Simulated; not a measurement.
# EuO, PBE: a self-consistent calculation at fixed positions

Program: an electronic-structure code (development build), plane waves with its own PAW datasets. The cell is a known structure type with other elements put in, then strained and with its atoms displaced. It was generated, and needn't be a real material.

## Input

Lengths are in Å, energies in eV and positions fractional. Keys for the starting density, mixing and convergence are left out.

```yaml
crystal:
  lattice:
    - [0.01226, 2.671195, 2.727528]
    - [2.833704, -0.03032, 2.770109]
    - [2.81652, 2.696592, -0.013136]
  atoms:
    - { symbol: Eu, position: [0.002078, 0.010423, 0.013625] }
    - { symbol: O, position: [0.532326, 0.504512, 0.481993] }
kpoints:
  mp_grid: { grid: [6, 6, 6], shift: [0.5, 0.0, 0.0] }
magnetization:
  spin_polarized: false
scf:
  occupations: { method: fermi_dirac }
  lower_state_search: "off"
hamiltonian:
  pseudopotentials: { kind: paw }
  xc: pbe
basis:
  ecutwfc: 420
```

## Result

- Free energy: -9329.6658 eV per cell, -4664.8329 eV per atom (its zero depends on the PAW datasets)
- Energy extrapolated to zero smearing: -9329.2355 eV per cell
- Valence electrons: 23
- k-points at the start of the run: 108
- Spin: not polarised

Electrons near each atom are the smooth valence density's integral over a sphere (radii in Å: Eu 1.40, O 0.95). The spheres may overlap, only waves up to 11 Å⁻¹ are summed, and the values aren't ionic charges.

| Atom | Electrons |
|---|---|
| Eu 1 | 14.67 |
| O 2 | 5.50 |

Long-wave Fourier components of the smooth valence density, as its integral over the cell times exp(-iG·r), in electrons:

| h k l | d, Å | Re | Im |
|---|---|---|---|
| 0 1 0 | 3.218 | 5.51 | -0.54 |
| 0 0 1 | 3.192 | 5.48 | -1.40 |
| 1 1 1 | 3.170 | 5.35 | -1.10 |
| 1 0 0 | 3.152 | 5.52 | 0.81 |
| 0 1 1 | 2.819 | 13.4 | -1.01 |
| 1 1 0 | 2.755 | 13.1 | -1.68 |
| 1 0 1 | 2.699 | 12.9 | -1.24 |
| 1 2 1 | 1.981 | 8.59 | -1.76 |
| 1 0 -1 | 1.960 | 8.47 | -0.48 |
| 1 -1 0 | 1.951 | 8.50 | -0.20 |
| 0 1 -1 | 1.948 | 8.50 | -0.29 |
| 1 1 2 | 1.948 | 8.36 | -1.42 |
| 2 1 1 | 1.908 | 8.01 | -1.84 |
| 0 2 1 | 1.698 | 2.08 | -1.07 |

This state isn't known to be the ground state.
